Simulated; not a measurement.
# Ni4Li2Sn, PBE: a self-consistent calculation at fixed positions

Program: an electronic-structure code (development build), plane waves with its own PAW datasets. The cell is a crystal's, with a point defect. It was generated, and needn't be a real material.

## Input

Lengths are in Å, energies in eV and positions fractional. Keys for the starting density, mixing and convergence are left out.

```yaml
crystal:
  lattice:
    - [-3.039541, 0.141659, 3.017465]
    - [2.997047, -0.129432, 2.974972]
    - [-0.271091, 6.320661, 0.012227]
  atoms:
    - { symbol: Ni, position: [0.020573, 0.514479, 0.262014] }
    - { symbol: Ni, position: [0.478069, 0.019979, 0.761334] }
    - { symbol: Ni, position: [0.995572, 0.479971, 0.721096] }
    - { symbol: Ni, position: [0.506193, 0.997038, 0.244577] }
    - { symbol: Li, position: [0.000436, 0.985641, 0.497337] }
    - { symbol: Li, position: [0.50802, 0.477644, 8.7e-05] }
    - { symbol: Sn, position: [0.018532, 0.985552, 0.999349] }
kpoints:
  mp_grid: { grid: [4, 4, 3], shift: [0.0, 0.0, 0.5] }
magnetization:
  spin_polarized: false
scf:
  occupations: { method: fermi_dirac }
  lower_state_search: "off"
hamiltonian:
  pseudopotentials: { kind: paw }
  xc: pbe
basis:
  ecutwfc: 420
```

## Result

- Free energy: -29790.3890 eV per cell, -4255.7699 eV per atom (its zero depends on the PAW datasets)
- Energy extrapolated to zero smearing: -29790.2970 eV per cell
- Valence electrons: 92
- k-points at the start of the run: 26
- Spin: not polarised

Electrons near each atom are the smooth valence density's integral over a sphere (radii in Å: Ni 1.38, Li 1.40, Sn 1.40). The spheres may overlap, only waves up to 11 Å⁻¹ are summed, and the values aren't ionic charges.

| Atom | Electrons |
|---|---|
| Ni 1 | 17.28 |
| Ni 2 | 17.36 |
| Ni 3 | 17.23 |
| Ni 4 | 17.31 |
| Li 5 | 2.93 |
| Li 6 | 2.97 |
| Sn 7 | 12.44 |

Long-wave Fourier components of the smooth valence density, as its integral over the cell times exp(-iG·r), in electrons:

| h k l | d, Å | Re | Im |
|---|---|---|---|
| 0 0 1 | 6.302 | 9.55 | -0.26 |
| 1 0 0 | 4.276 | 10.3 | -4.23 |
| 0 1 0 | 4.217 | 10.3 | -1.37 |
| 1 0 1 | 3.649 | 0.24 | -0.97 |
| 0 1 -1 | 3.605 | 5.29 | 0.35 |
| 1 0 -1 | 3.437 | -0.53 | -1.08 |
| 0 1 1 | 3.413 | 15.4 | 0.57 |
| 0 0 2 | 3.151 | -42.1 | -1.69 |
| 1 -1 0 | 3.010 | -42.1 | -3.16 |
| 1 1 0 | 2.996 | -42.0 | 1.11 |
| 1 -1 1 | 2.813 | 12.8 | -1.56 |
| 1 1 1 | 2.709 | 14.4 | 0.00 |
| 1 1 -1 | 2.703 | 3.92 | -0.07 |
| 1 -1 -1 | 2.628 | 5.45 | -2.79 |

This state isn't known to be the ground state.
